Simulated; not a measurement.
# Pa, a composed functional: a self-consistent calculation at fixed positions

Program: an electronic-structure code (development build), plane waves with its own PAW datasets. The cell is a known structure type with other elements put in, at an estimated volume. It was generated, and needn't be a real material.

## Input

Lengths are in Å, energies in eV and positions fractional. Keys for the starting density, mixing and convergence are left out.

```yaml
crystal:
  lattice:
    - [0.0, 2.322413, 2.322413]
    - [2.322413, 0.0, 2.322413]
    - [2.322413, 2.322413, 0.0]
  atoms:
    - { symbol: Pa, position: [0.0, 0.0, 0.0] }
kpoints:
  mp_grid: { grid: [7, 7, 7], shift: [0.0, 0.0, 0.0] }
magnetization:
  spin_polarized: false
scf:
  occupations: { method: fermi_dirac, width: 0.0146 }
  lower_state_search: "off"
hamiltonian:
  pseudopotentials: { kind: paw }
  xc: { exchange: b88, correlation: lda }
basis:
  ecutwfc: 420
```

## Result

- Free energy: -13806.4631 eV per cell, -13806.4631 eV per atom (its zero depends on the PAW datasets)
- Energy extrapolated to zero smearing: -13806.4618 eV per cell
- Valence electrons: 13
- k-points at the start of the run: 20
- Spin: not polarised

Electrons near each atom are the smooth valence density's integral over a sphere (radii in Å: Pa 1.40). The spheres may overlap, only waves up to 11 Å⁻¹ are summed, and the values aren't ionic charges.

| Atom | Electrons |
|---|---|
| Pa 1 | 10.06 |

Long-wave Fourier components of the smooth valence density, as its integral over the cell times exp(-iG·r), in electrons:

| h k l | d, Å | Re | Im |
|---|---|---|---|
| 0 0 1 | 2.682 | 3.77 | 0.00 |
| 0 1 0 | 2.682 | 3.77 | 0.00 |
| 1 0 0 | 2.682 | 3.77 | 0.00 |
| 1 1 1 | 2.682 | 3.77 | 0.00 |
| 0 1 1 | 2.322 | 2.61 | 0.00 |
| 1 0 1 | 2.322 | 2.61 | 0.00 |
| 1 1 0 | 2.322 | 2.61 | 0.00 |
| 0 1 -1 | 1.642 | 0.65 | 0.00 |
| 1 0 -1 | 1.642 | 0.65 | 0.00 |
| 1 1 2 | 1.642 | 0.65 | 0.00 |
| 1 2 1 | 1.642 | 0.65 | 0.00 |
| 1 -1 0 | 1.642 | 0.65 | 0.00 |
| 2 1 1 | 1.642 | 0.65 | 0.00 |
| 0 1 2 | 1.401 | 0.02 | 0.00 |

This state isn't known to be the ground state.
